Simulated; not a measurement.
# Bi2Cr2Ba2, PBEsol: a self-consistent calculation at fixed positions

Program: an electronic-structure code (development build), plane waves with its own PAW datasets. The cell is a known structure type with other elements put in, at an estimated volume. It was generated, and needn't be a real material.

## Input

Lengths are in Å, energies in eV and positions fractional. Keys for the starting density, mixing and convergence are left out.

```yaml
crystal:
  lattice:
    - [2.359108, 4.086094, 0.0]
    - [-2.359108, 4.086094, 0.0]
    - [0.0, 0.0, 8.923665]
  atoms:
    - { symbol: Bi, position: [0.3333, 0.3334, 0.75] }
    - { symbol: Bi, position: [0.6666, 0.6667, 0.25] }
    - { symbol: Cr, position: [0.0, 0.0, 0.0] }
    - { symbol: Cr, position: [0.0, 0.0, 0.5] }
    - { symbol: Ba, position: [0.3333, 0.3334, 0.25] }
    - { symbol: Ba, position: [0.6666, 0.6667, 0.75] }
kpoints:
  mp_grid: { grid: [5, 5, 2], shift: [0.0, 0.0, 0.5] }
magnetization:
  spin_polarized: false
scf:
  occupations: { method: gaussian, width: 0.2331 }
  lower_state_search: "off"
hamiltonian:
  pseudopotentials: { kind: paw }
  xc: pbesol
basis:
  ecutwfc: 420
```

## Result

- Free energy: -42893.6182 eV per cell, -7148.9364 eV per atom (its zero depends on the PAW datasets)
- Energy extrapolated to zero smearing: -42893.2883 eV per cell
- Valence electrons: 78
- k-points at the start of the run: 9
- Spin: not polarised

Electrons near each atom are the smooth valence density's integral over a sphere (radii in Å: Bi 1.40, Cr 1.40, Ba 1.40). The spheres may overlap, only waves up to 11 Å⁻¹ are summed, and the values aren't ionic charges.

| Atom | Electrons |
|---|---|
| Bi 1 | 13.14 |
| Bi 2 | 13.14 |
| Cr 3 | 12.75 |
| Cr 4 | 12.75 |
| Ba 5 | 7.74 |
| Ba 6 | 7.74 |

Long-wave Fourier components of the smooth valence density, as its integral over the cell times exp(-iG·r), in electrons:

| h k l | d, Å | Re | Im |
|---|---|---|---|
| 0 0 2 | 4.462 | -11.0 | 0.00 |
| 0 1 0 | 4.086 | 6.34 | 0.00 |
| 1 0 0 | 4.086 | 6.34 | 0.00 |
| 1 1 0 | 4.086 | 6.35 | 0.00 |
| 0 1 1 | 3.715 | 8.42 | 0.00 |
| 0 1 -1 | 3.715 | -8.42 | 0.00 |
| 1 0 1 | 3.715 | 8.42 | 0.00 |
| 1 0 -1 | 3.715 | -8.42 | 0.00 |
| 1 1 1 | 3.715 | -8.42 | 0.00 |
| 1 1 -1 | 3.715 | 8.42 | 0.00 |
| 0 1 2 | 3.013 | 30.0 | 0.00 |
| 0 1 -2 | 3.013 | 30.0 | 0.00 |
| 1 0 2 | 3.013 | 30.0 | 0.00 |
| 1 0 -2 | 3.013 | 30.0 | 0.00 |

This state isn't known to be the ground state.
